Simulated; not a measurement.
# Sr6Ge4N4, r2SCAN: a self-consistent calculation at fixed positions

Program: an electronic-structure code (development build), plane waves with its own PAW datasets. The cell is strained, with displaced atoms. It was generated, and needn't be a real material.

## Input

Lengths are in Å, energies in eV and positions fractional. Keys for the starting density, mixing and convergence are left out.

```yaml
crystal:
  lattice:
    - [9.148359, -0.019542, -0.016468]
    - [-0.008402, 3.914028, -0.002764]
    - [-3.743346, 0.001613, 8.977397]
  atoms:
    - { symbol: Sr, position: [0.328609, 0.188174, 0.957368] }
    - { symbol: Sr, position: [0.685155, 0.808136, 0.078484] }
    - { symbol: Sr, position: [0.520797, 0.249273, 0.678355] }
    - { symbol: Sr, position: [0.472326, 0.706358, 0.348863] }
    - { symbol: Sr, position: [0.098266, 0.198772, 0.350951] }
    - { symbol: Sr, position: [0.881227, 0.699965, 0.63955] }
    - { symbol: Ge, position: [0.751515, 0.262316, 0.349286] }
    - { symbol: Ge, position: [0.242051, 0.752215, 0.654863] }
    - { symbol: Ge, position: [0.886012, 0.228481, 0.958758] }
    - { symbol: Ge, position: [0.103405, 0.777411, 0.076948] }
    - { symbol: "N", position: [0.683074, 0.26433, 0.516694] }
    - { symbol: "N", position: [0.335861, 0.752321, 0.51718] }
    - { symbol: "N", position: [0.572566, 0.224146, 0.173837] }
    - { symbol: "N", position: [0.410359, 0.78239, 0.80316] }
kpoints:
  mp_grid: { grid: [2, 5, 2], shift: [0.5, 0.0, 0.5] }
magnetization:
  spin_polarized: false
scf:
  occupations: { method: fermi_dirac }
  lower_state_search: "off"
hamiltonian:
  pseudopotentials: { kind: paw }
  xc: r2scan
basis:
  ecutwfc: 500
```

## Result

- Free energy: -40090.5094 eV per cell, -2863.6078 eV per atom (its zero depends on the PAW datasets)
- Energy extrapolated to zero smearing: -40090.4444 eV per cell
- Valence electrons: 136
- k-points at the start of the run: 10
- Spin: not polarised

Electrons near each atom are the smooth valence density's integral over a sphere (radii in Å: Sr 1.40, Ge 1.40, N 1.02). The spheres may overlap, only waves up to 11 Å⁻¹ are summed, and the values aren't ionic charges.

| Atom | Electrons |
|---|---|
| Sr 1 | 8.13 |
| Sr 2 | 8.20 |
| Sr 3 | 8.14 |
| Sr 4 | 8.12 |
| Sr 5 | 8.04 |
| Sr 6 | 8.08 |
| Ge 7 | 13.48 |
| Ge 8 | 14.12 |
| Ge 9 | 12.82 |
| Ge 10 | 12.84 |
| N 11 | 4.80 |
| N 12 | 4.86 |
| N 13 | 4.90 |
| N 14 | 5.04 |

Long-wave Fourier components of the smooth valence density, as the integral over the cell of the density times exp(-iG·r), in electrons:

| h k l | d, Å | Re | Im |
|---|---|---|---|
| 0 0 1 | 8.971 | 0.01 | -2.69 |
| 1 0 0 | 8.437 | -3.05 | 1.37 |
| 1 0 -1 | 7.842 | -1.84 | 3.57 |
| 1 0 1 | 5.221 | 26.9 | -2.96 |
| 1 0 -2 | 4.804 | 23.7 | 4.71 |
| 2 0 -1 | 4.555 | 33.3 | 2.54 |
| 0 0 2 | 4.485 | 11.6 | -7.69 |
| 2 0 0 | 4.219 | -11.3 | 2.05 |
| 2 0 -2 | 3.921 | 10.3 | 4.11 |
| 0 1 0 | 3.914 | 6.80 | -0.10 |
| 0 1 -1 | 3.589 | 20.9 | -1.28 |
| 0 1 1 | 3.586 | -2.82 | -4.06 |
| 1 -1 0 | 3.557 | -29.9 | -4.45 |
| 1 1 0 | 3.545 | 32.3 | -2.79 |

This state isn't known to be the ground state.
